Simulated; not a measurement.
# CrN2C2S2, r2SCAN +U: a self-consistent calculation at fixed positions

Program: an electronic-structure code (development build), plane waves with its own PAW datasets. The cell is a known structure type with other elements put in, at an estimated volume. It was generated, and needn't be a real material.

## Input

Lengths are in Å, energies in eV and positions fractional. Keys for the starting density, mixing and convergence are left out.

```yaml
crystal:
  lattice:
    - [0.0, 3.899076, 0.0]
    - [5.441773, -1.949538, 0.0]
    - [1.652718, 0.0, -6.021513]
  atoms:
    - { symbol: Cr, position: [0.0, 0.0, 0.0] }
    - { symbol: "N", position: [0.8555, 0.711, 0.8277] }
    - { symbol: "N", position: [0.1445, 0.289, 0.1723] }
    - { symbol: C, position: [0.7535, 0.507, 0.7722] }
    - { symbol: C, position: [0.2465, 0.493, 0.2278] }
    - { symbol: S, position: [0.6257, 0.2514, 0.7279] }
    - { symbol: S, position: [0.3743, 0.7486, 0.2721] }
kpoints:
  mp_grid: { grid: [5, 4, 3], shift: [0.5, 0.0, 0.0] }
magnetization:
  spin_polarized: true
scf:
  occupations: { method: fermi_dirac }
hamiltonian:
  pseudopotentials: { kind: paw }
  xc: r2scan
  hubbard:
    projectors: all-electron-ortho-atomic
    sites:
      - { species: Cr, l: d, u_eff: 5.71 }
      - { species: "N", l: p, u_eff: 0.0 }
    v: [{ species: [Cr, "N"], l: [d, p], v: 0.71, r_cut: 2.553 }]
basis:
  ecutwfc: 500
```

## Result

- Free energy: -6464.4172 eV per cell, -923.4882 eV per atom (its zero depends on the PAW datasets)
- Energy extrapolated to zero smearing: -6464.4172 eV per cell
- Valence electrons: 44
- k-points at the start of the run: 31
- Spin: collinear
- Total spin moment of the cell: about 4.0 μB

Electrons near each atom are the smooth valence density's integral over a sphere (radii in Å: Cr 1.40, N 1.02, C 1.06, S 1.32). The spheres may overlap, only waves up to 11 Å⁻¹ are summed, and the values aren't ionic charges. The spin moments are the program's own, from other spheres that don't overlap.

| Atom | Electrons | Spin moment, μB |
|---|---|---|
| Cr 1 | 12.86 | 3.25 |
| N 2 | 5.19 | -0.03 |
| N 3 | 5.19 | -0.03 |
| C 4 | 4.83 | 0.02 |
| C 5 | 4.83 | 0.02 |
| S 6 | 6.01 | 0.00 |
| S 7 | 6.01 | 0.00 |

Long-wave Fourier components of the smooth valence density, as its integral over the cell times exp(-iG·r), in electrons:

| h k l | d, Å | Re | Im |
|---|---|---|---|
| 0 0 1 | 6.021 | 16.2 | 0.00 |
| 0 1 0 | 5.248 | 3.13 | 0.00 |
| 0 1 1 | 4.606 | 10.2 | 0.00 |
| 1 0 0 | 3.655 | 10.5 | 0.00 |
| 1 -1 0 | 3.655 | 10.5 | 0.00 |
| 0 1 -1 | 3.521 | 8.80 | 0.00 |
| 1 0 1 | 3.261 | -1.52 | 0.00 |
| 1 -1 -1 | 3.261 | -1.53 | 0.00 |
| 0 0 2 | 3.011 | -3.67 | 0.00 |
| 1 0 -1 | 3.004 | 24.5 | 0.00 |
| 1 -1 1 | 3.004 | 24.5 | 0.00 |
| 0 1 2 | 2.973 | 7.64 | 0.00 |
| 0 2 1 | 2.679 | 9.98 | 0.00 |
| 0 2 0 | 2.624 | 2.70 | 0.00 |

This state isn't known to be the ground state.
